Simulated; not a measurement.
# S4Pt4FeTl3, PBE: a self-consistent calculation at fixed positions

Program: an electronic-structure code (development build), plane waves with its own PAW datasets. The cell is a crystal's, with a point defect. It was generated, and needn't be a real material.

## Input

Lengths are in Å, energies in eV and positions fractional. Keys for the starting density, mixing and convergence are left out.

```yaml
crystal:
  lattice:
    - [7.062312, 0.010902, 0.026504]
    - [0.006763, 4.410159, 0.00715]
    - [0.03081, 0.013397, 8.247271]
  atoms:
    - { symbol: S, position: [0.364053, 0.163167, 0.111315] }
    - { symbol: S, position: [0.144686, 0.74559, 0.606789] }
    - { symbol: S, position: [0.851729, 0.256273, 0.433144] }
    - { symbol: S, position: [0.682588, 0.757984, 0.872495] }
    - { symbol: Pt, position: [0.687084, 0.272634, 0.073335] }
    - { symbol: Pt, position: [0.8183, 0.738929, 0.565674] }
    - { symbol: Pt, position: [0.202634, 0.249747, 0.381043] }
    - { symbol: Pt, position: [0.290544, 0.753613, 0.91421] }
    - { symbol: Fe, position: [0.538496, 0.234371, 0.695364] }
    - { symbol: Tl, position: [0.962357, 0.732097, 0.158929] }
    - { symbol: Tl, position: [0.97077, 0.235462, 0.828536] }
    - { symbol: Tl, position: [0.498481, 0.740928, 0.318928] }
kpoints:
  mp_grid: { grid: [3, 4, 3], shift: [0.5, 0.0, 0.5] }
magnetization:
  spin_polarized: false
scf:
  occupations: { method: fermi_dirac }
  lower_state_search: "off"
hamiltonian:
  pseudopotentials: { kind: paw }
  xc: pbe
basis:
  ecutwfc: 420
```

## Result

- Free energy: -92508.0263 eV per cell, -7709.0022 eV per atom (its zero depends on the PAW datasets)
- Energy extrapolated to zero smearing: -92507.7644 eV per cell
- Valence electrons: 151
- k-points at the start of the run: 19
- Spin: not polarised

Electrons near each atom are the smooth valence density's integral over a sphere (radii in Å: S 1.32, Pt 1.40, Fe 1.40, Tl 1.40). The spheres may overlap, only waves up to 11 Å⁻¹ are summed, and the values aren't ionic charges.

| Atom | Electrons |
|---|---|
| S 1 | 5.33 |
| S 2 | 5.18 |
| S 3 | 5.26 |
| S 4 | 5.13 |
| Pt 5 | 16.87 |
| Pt 6 | 16.94 |
| Pt 7 | 16.76 |
| Pt 8 | 16.70 |
| Fe 9 | 14.86 |
| Tl 10 | 11.22 |
| Tl 11 | 11.24 |
| Tl 12 | 11.23 |

Long-wave Fourier components of the smooth valence density, as its integral over the cell times exp(-iG·r), in electrons:

| h k l | d, Å | Re | Im |
|---|---|---|---|
| 0 0 1 | 8.247 | 2.41 | 2.07 |
| 1 0 0 | 7.062 | -1.66 | 7.51 |
| 1 0 1 | 5.384 | -12.6 | -2.82 |
| 1 0 -1 | 5.344 | -0.64 | 0.49 |
| 0 1 0 | 4.410 | -0.04 | -3.30 |
| 0 0 2 | 4.123 | 4.13 | 1.90 |
| 0 1 1 | 3.894 | 0.47 | 1.85 |
| 0 1 -1 | 3.884 | 1.14 | -3.59 |
| 1 1 0 | 3.746 | 1.10 | 3.68 |
| 1 -1 0 | 3.736 | -5.09 | -11.3 |
| 1 0 2 | 3.573 | 40.2 | 6.80 |
| 1 0 -2 | 3.549 | -24.7 | 2.67 |
| 2 0 0 | 3.531 | -8.64 | 1.17 |
| 1 1 1 | 3.419 | 22.1 | 7.86 |

This state isn't known to be the ground state.
